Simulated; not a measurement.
# Hg4Br4S4Cu4, PBE: a self-consistent calculation at fixed positions

Program: an electronic-structure code (development build), plane waves with its own PAW datasets. The cell is strained, with displaced atoms. It was generated, and needn't be a real material.

## Input

Lengths are in Å, energies in eV and positions fractional. Keys for the starting density, mixing and convergence are left out.

```yaml
crystal:
  lattice:
    - [9.983489, 0.189004, 0.012595]
    - [0.173422, 9.419193, -0.133817]
    - [0.005207, -0.060295, 4.149484]
  atoms:
    - { symbol: Hg, position: [0.244437, 0.222548, 0.495105] }
    - { symbol: Hg, position: [0.755197, 0.773172, 0.495615] }
    - { symbol: Br, position: [0.249868, 0.977695, 0.99615] }
    - { symbol: Br, position: [0.74706, 0.029948, 0.002618] }
    - { symbol: Hg, position: [0.497167, 0.497085, 0.511683] }
    - { symbol: Hg, position: [0.997517, 0.503101, 0.515555] }
    - { symbol: S, position: [0.493937, 0.231757, 0.508629] }
    - { symbol: S, position: [0.516793, 0.755878, 0.504491] }
    - { symbol: S, position: [0.979872, 0.755928, 0.506917] }
    - { symbol: S, position: [0.016583, 0.24591, 0.487151] }
    - { symbol: Br, position: [0.252674, 0.536343, 0.008713] }
    - { symbol: Br, position: [0.752444, 0.468814, 0.019875] }
    - { symbol: Cu, position: [0.574741, 0.214475, 0.007643] }
    - { symbol: Cu, position: [0.418648, 0.802948, 0.996709] }
    - { symbol: Cu, position: [0.076758, 0.790962, 0.997674] }
    - { symbol: Cu, position: [0.924703, 0.208604, 0.00644] }
kpoints:
  mp_grid: { grid: [2, 2, 4], shift: [0.5, 0.5, 0.5] }
magnetization:
  spin_polarized: false
scf:
  occupations: { method: fermi_dirac }
  lower_state_search: "off"
hamiltonian:
  pseudopotentials: { kind: paw }
  xc: pbe
basis:
  ecutwfc: 420
```

## Result

- Free energy: -96499.5074 eV per cell, -6031.2192 eV per atom (its zero depends on the PAW datasets)
- Energy extrapolated to zero smearing: -96499.5068 eV per cell
- Valence electrons: 208
- k-points at the start of the run: 8
- Spin: not polarised

Electrons near each atom are the smooth valence density's integral over a sphere (radii in Å: Hg 1.40, Br 1.40, S 1.32, Cu 1.40). The spheres may overlap, only waves up to 11 Å⁻¹ are summed, and the values aren't ionic charges.

| Atom | Electrons |
|---|---|
| Hg 1 | 18.65 |
| Hg 2 | 18.71 |
| Br 3 | 6.15 |
| Br 4 | 6.12 |
| Hg 5 | 18.52 |
| Hg 6 | 18.58 |
| S 7 | 5.41 |
| S 8 | 5.42 |
| S 9 | 5.57 |
| S 10 | 5.54 |
| Br 11 | 6.02 |
| Br 12 | 6.02 |
| Cu 13 | 18.64 |
| Cu 14 | 18.54 |
| Cu 15 | 18.43 |
| Cu 16 | 18.48 |

Long-wave Fourier components of the smooth valence density, as its integral over the cell times exp(-iG·r), in electrons:

| h k l | d, Å | Re | Im |
|---|---|---|---|
| 1 0 0 | 9.978 | 1.32 | -0.36 |
| 0 1 0 | 9.411 | -11.0 | -0.51 |
| 1 1 0 | 6.978 | -1.79 | -0.24 |
| 1 -1 0 | 6.722 | 0.00 | -2.92 |
| 2 0 0 | 4.989 | 35.6 | 1.38 |
| 0 2 0 | 4.706 | -54.6 | 0.88 |
| 2 1 0 | 4.478 | -29.0 | -1.57 |
| 2 -1 0 | 4.341 | -22.4 | 1.79 |
| 1 2 0 | 4.319 | 3.06 | -3.94 |
| 1 -2 0 | 4.196 | -7.12 | 2.16 |
| 0 0 1 | 4.148 | 6.26 | 0.27 |
| 0 1 -1 | 3.837 | 43.3 | 1.44 |
| 1 0 1 | 3.835 | 0.48 | -1.11 |
| 1 0 -1 | 3.826 | -2.05 | -0.94 |

This state isn't known to be the ground state.
